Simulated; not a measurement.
# RbSe, PBE: a self-consistent calculation at fixed positions

Program: an electronic-structure code (development build), plane waves with its own PAW datasets. The cell is a known structure type with other elements put in, then strained and with its atoms displaced. It was generated, and needn't be a real material.

## Input

Lengths are in Å, energies in eV and positions fractional. Keys for the starting density, mixing and convergence are left out.

```yaml
crystal:
  lattice:
    - [0.0358, 3.184862, 3.234251]
    - [3.172787, -0.000416, 3.270466]
    - [3.176887, 3.225177, -0.004516]
  atoms:
    - { symbol: Rb, position: [0.002591, 0.015614, 0.993804] }
    - { symbol: Se, position: [0.497238, 0.49358, 0.516435] }
kpoints:
  mp_grid: { grid: [5, 5, 5], shift: [0.0, 0.5, 0.0] }
magnetization:
  spin_polarized: false
scf:
  occupations: { method: fermi_dirac, width: 0.0702 }
  lower_state_search: "off"
hamiltonian:
  pseudopotentials: { kind: paw }
  xc: pbe
basis:
  ecutwfc: 420
```

## Result

- Free energy: -8736.9506 eV per cell, -4368.4753 eV per atom (its zero depends on the PAW datasets)
- Energy extrapolated to zero smearing: -8736.9116 eV per cell
- Valence electrons: 25
- k-points at the start of the run: 63
- Spin: not polarised

Electrons near each atom are the smooth valence density's integral over a sphere (radii in Å: Rb 1.40, Se 1.40). The spheres may overlap, only waves up to 11 Å⁻¹ are summed, and the values aren't ionic charges.

| Atom | Electrons |
|---|---|
| Rb 1 | 7.55 |
| Se 2 | 14.83 |

Long-wave Fourier components of the smooth valence density, as the integral over the cell of the density times exp(-iG·r), in electrons:

| h k l | d, Å | Re | Im |
|---|---|---|---|
| 0 0 1 | 3.719 | -6.98 | 1.47 |
| 1 1 1 | 3.713 | -7.04 | 0.17 |
| 0 1 0 | 3.712 | -7.06 | -1.01 |
| 1 0 0 | 3.657 | -7.02 | -0.30 |
| 1 1 0 | 3.254 | 16.0 | 0.14 |
| 1 0 1 | 3.205 | 15.8 | -0.88 |
| 0 1 1 | 3.157 | 15.7 | -0.97 |
| 0 1 -1 | 2.298 | 11.4 | 0.91 |
| 1 2 1 | 2.277 | 11.3 | -0.49 |
| 2 1 1 | 2.269 | 11.3 | -0.48 |
| 1 1 2 | 2.263 | 11.2 | -1.39 |
| 1 0 -1 | 2.255 | 11.2 | 0.91 |
| 1 -1 0 | 2.235 | 11.1 | 0.00 |
| 1 2 0 | 1.964 | -5.85 | -1.12 |

This state isn't known to be the ground state.
